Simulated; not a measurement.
# SnSe4Cu2Hg, PBE: a self-consistent calculation at fixed positions

Program: an electronic-structure code (development build), plane waves with its own PAW datasets. The cell is a slab in vacuum. It was generated, and needn't be a real material.

## Input

Lengths are in Å, energies in eV and positions fractional. Keys for the starting density, mixing and convergence are left out.

```yaml
crystal:
  lattice:
    - [5.963249, 0.0, 0.0]
    - [2.976403, -6.422378, 0.0]
    - [0.0, 0.0, 21.3144869]
  atoms:
    - { symbol: Sn, position: [0.334202, 0.343336, 0.58529575] }
    - { symbol: Se, position: [0.995585, 0.474319, 0.48343252] }
    - { symbol: Se, position: [0.335335, 0.77592, 0.4234143] }
    - { symbol: Se, position: [0.431391, 0.671576, 0.6012102] }
    - { symbol: Se, position: [0.673505, 0.075594, 0.56017138] }
    - { symbol: Cu, position: [0.614982, 0.765303, 0.52350054] }
    - { symbol: Cu, position: [0.218415, 0.531673, 0.3987898] }
    - { symbol: Hg, position: [0.942616, 0.115662, 0.46739144] }
kpoints:
  mp_grid: { grid: [4, 3, 1], shift: [0.5, 0.5, 0.0] }
magnetization:
  spin_polarized: false
scf:
  occupations: { method: fermi_dirac }
  lower_state_search: "off"
hamiltonian:
  pseudopotentials: { kind: paw }
  xc: pbe
efield:
  axis: 3
  dipole_correction: true
  amplitude: -0.248
basis:
  ecutwfc: 420
```

## Result

- Free energy: -54962.1416 eV per cell, -6870.2677 eV per atom (its zero depends on the PAW datasets)
- Energy extrapolated to zero smearing: -54962.0442 eV per cell
- Valence electrons: 136
- k-points at the start of the run: 6
- Spin: not polarised

Electrons near each atom are the smooth valence density's integral over a sphere (radii in Å: Sn 1.40, Se 1.40, Cu 1.40, Hg 1.40). The spheres may overlap, only waves up to 11 Å⁻¹ are summed, and the values aren't ionic charges.

| Atom | Electrons |
|---|---|
| Sn 1 | 12.42 |
| Se 2 | 14.99 |
| Se 3 | 15.00 |
| Se 4 | 14.97 |
| Se 5 | 15.29 |
| Cu 6 | 18.52 |
| Cu 7 | 18.45 |
| Hg 8 | 18.51 |

Long-wave Fourier components of the smooth valence density, as its integral over the cell times exp(-iG·r), in electrons:

| h k l | d, Å | Re | Im |
|---|---|---|---|
| 0 0 1 | 21.314 | -122 | 0.99 |
| 0 0 2 | 10.657 | 86.7 | -1.30 |
| 0 0 3 | 7.105 | -41.9 | 0.82 |
| 0 1 0 | 6.422 | -15.0 | 17.7 |
| 0 1 1 | 6.149 | 14.1 | -9.32 |
| 0 1 -1 | 6.149 | 7.25 | -20.2 |
| 0 1 2 | 5.501 | -5.60 | -1.93 |
| 0 1 -2 | 5.501 | 5.68 | 16.3 |
| 1 0 0 | 5.410 | -11.8 | -14.5 |
| 1 1 0 | 5.407 | 6.52 | 3.34 |
| 0 0 4 | 5.329 | 2.68 | -0.03 |
| 1 0 1 | 5.244 | -3.94 | -9.68 |
| 1 0 -1 | 5.244 | 20.2 | 26.3 |
| 1 1 1 | 5.241 | -2.64 | -5.06 |

This state isn't known to be the ground state.
